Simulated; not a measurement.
# Ca2Au2Bi2, a composed functional: a self-consistent calculation at fixed positions

Program: an electronic-structure code (development build), plane waves with its own PAW datasets. The cell is a slab in vacuum. It was generated, and needn't be a real material.

## Input

Lengths are in Å, energies in eV and positions fractional. Keys for the starting density, mixing and convergence are left out.

```yaml
crystal:
  lattice:
    - [4.79677, 0.0, 0.0]
    - [2.516959, -4.15193, 0.0]
    - [0.0, 0.0, 24.1629833]
  atoms:
    - { symbol: Ca, position: [0.285647, 0.30024, 0.4850234] }
    - { symbol: Ca, position: [0.582237, 0.667203, 0.64822225] }
    - { symbol: Au, position: [0.288736, 0.294676, 0.35177776] }
    - { symbol: Au, position: [0.614721, 0.63944, 0.52355547] }
    - { symbol: Bi, position: [0.623455, 0.6143, 0.39878903] }
    - { symbol: Bi, position: [0.93549, 0.982917, 0.56279533] }
kpoints:
  mp_grid: { grid: [5, 4, 1], shift: [0.0, 0.0, 0.0] }
magnetization:
  spin_polarized: false
scf:
  occupations: { method: fermi_dirac }
  lower_state_search: "off"
hamiltonian:
  pseudopotentials: { kind: paw }
  xc: { exchange: b88, correlation: lyp }
efield:
  axis: 3
  dipole_correction: true
basis:
  ecutwfc: 420
```

## Result

- Free energy: -54850.2004 eV per cell, -9141.7001 eV per atom (its zero depends on the PAW datasets)
- Energy extrapolated to zero smearing: -54850.1402 eV per cell
- Valence electrons: 88
- k-points at the start of the run: 11
- Spin: not polarised

Electrons near each atom are the smooth valence density's integral over a sphere (radii in Å: Ca 1.40, Au 1.40, Bi 1.40). The spheres may overlap, only waves up to 11 Å⁻¹ are summed, and the values aren't ionic charges.

| Atom | Electrons |
|---|---|
| Ca 1 | 8.51 |
| Ca 2 | 8.32 |
| Au 3 | 17.70 |
| Au 4 | 17.97 |
| Bi 5 | 12.80 |
| Bi 6 | 12.96 |

Long-wave Fourier components of the smooth valence density, as the integral over the cell of the density times exp(-iG·r), in electrons:

| h k l | d, Å | Re | Im |
|---|---|---|---|
| 0 0 1 | 24.163 | -71.2 | -8.50 |
| 0 0 2 | 12.082 | 33.3 | 8.47 |
| 0 0 3 | 8.054 | -0.25 | 2.00 |
| 0 0 4 | 6.041 | -9.76 | -16.6 |
| 0 0 5 | 4.833 | -0.95 | 26.2 |
| 1 1 0 | 4.205 | -9.04 | -16.0 |
| 0 1 0 | 4.152 | -16.3 | 4.55 |
| 1 1 1 | 4.142 | 10.5 | 28.0 |
| 1 1 -1 | 4.142 | -0.92 | 0.55 |
| 1 0 0 | 4.102 | -19.7 | 3.50 |
| 0 1 1 | 4.092 | -2.10 | 1.71 |
| 0 1 -1 | 4.092 | 27.0 | -14.2 |
| 1 0 1 | 4.044 | 1.74 | -1.34 |
| 1 0 -1 | 4.044 | 28.2 | -10.5 |

This state isn't known to be the ground state.
